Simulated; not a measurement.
# Ag3Ta3S6, PBE: a self-consistent calculation at fixed positions

Program: an electronic-structure code (development build), plane waves with its own PAW datasets. The cell is a known structure type with other elements put in, at an estimated volume. It was generated, and needn't be a real material.

## Input

Lengths are in Å, energies in eV and positions fractional. Keys for the starting density, mixing and convergence are left out.

```yaml
crystal:
  lattice:
    - [1.925552, 3.33515, 0.0]
    - [-1.925552, 3.33515, 0.0]
    - [0.0, 0.0, 18.034898]
  atoms:
    - { symbol: Ag, position: [0.0, 0.0, 0.0] }
    - { symbol: Ag, position: [0.33333, 0.33334, 0.672] }
    - { symbol: Ag, position: [0.66667, 0.66666, 0.328] }
    - { symbol: Ta, position: [0.0, 0.0, 0.5] }
    - { symbol: Ta, position: [0.33333, 0.33334, 0.163] }
    - { symbol: Ta, position: [0.66667, 0.66666, 0.837] }
    - { symbol: S, position: [0.0, 0.0, 0.253] }
    - { symbol: S, position: [0.0, 0.0, 0.747] }
    - { symbol: S, position: [0.33333, 0.33334, 0.926] }
    - { symbol: S, position: [0.66667, 0.66666, 0.074] }
    - { symbol: S, position: [0.33333, 0.33334, 0.406] }
    - { symbol: S, position: [0.66667, 0.66666, 0.594] }
kpoints:
  mp_grid: { grid: [5, 5, 1], shift: [0.0, 0.0, 0.5] }
magnetization:
  spin_polarized: false
scf:
  occupations: { method: gaussian, width: 0.0146 }
  lower_state_search: "off"
hamiltonian:
  pseudopotentials: { kind: paw }
  xc: pbe
basis:
  ecutwfc: 420
```

## Result

- Free energy: -57980.9437 eV per cell, -4831.7453 eV per atom (its zero depends on the PAW datasets)
- Energy extrapolated to zero smearing: -57980.9416 eV per cell
- Valence electrons: 132
- k-points at the start of the run: 5
- Spin: not polarised

Electrons near each atom are the smooth valence density's integral over a sphere (radii in Å: Ag 1.40, Ta 1.40, S 1.32). The spheres may overlap, only waves up to 11 Å⁻¹ are summed, and the values aren't ionic charges.

| Atom | Electrons |
|---|---|
| Ag 1 | 18.12 |
| Ag 2 | 18.08 |
| Ag 3 | 18.08 |
| Ta 4 | 10.71 |
| Ta 5 | 10.78 |
| Ta 6 | 10.78 |
| S 7 | 5.37 |
| S 8 | 5.37 |
| S 9 | 5.39 |
| S 10 | 5.39 |
| S 11 | 5.32 |
| S 12 | 5.32 |

Long-wave Fourier components of the smooth valence density, as its integral over the cell times exp(-iG·r), in electrons:

| h k l | d, Å | Re | Im |
|---|---|---|---|
| 0 0 1 | 18.035 | 2.12 | 0.00 |
| 0 0 2 | 9.017 | -1.33 | 0.00 |
| 0 0 3 | 6.012 | 23.1 | 0.00 |
| 0 0 4 | 4.509 | 2.31 | 0.00 |
| 0 0 5 | 3.607 | -4.10 | 0.00 |
| 1 1 0 | 3.335 | -0.02 | 0.00 |
| 0 1 0 | 3.335 | -0.02 | 0.00 |
| 1 0 0 | 3.335 | -0.02 | 0.00 |
| 1 1 1 | 3.280 | -0.79 | 0.00 |
| 1 1 -1 | 3.280 | 18.0 | 0.00 |
| 0 1 1 | 3.280 | 18.0 | 0.00 |
| 0 1 -1 | 3.280 | -0.79 | 0.00 |
| 1 0 1 | 3.280 | 18.0 | 0.00 |
| 1 0 -1 | 3.280 | -0.79 | 0.00 |

This state isn't known to be the ground state.
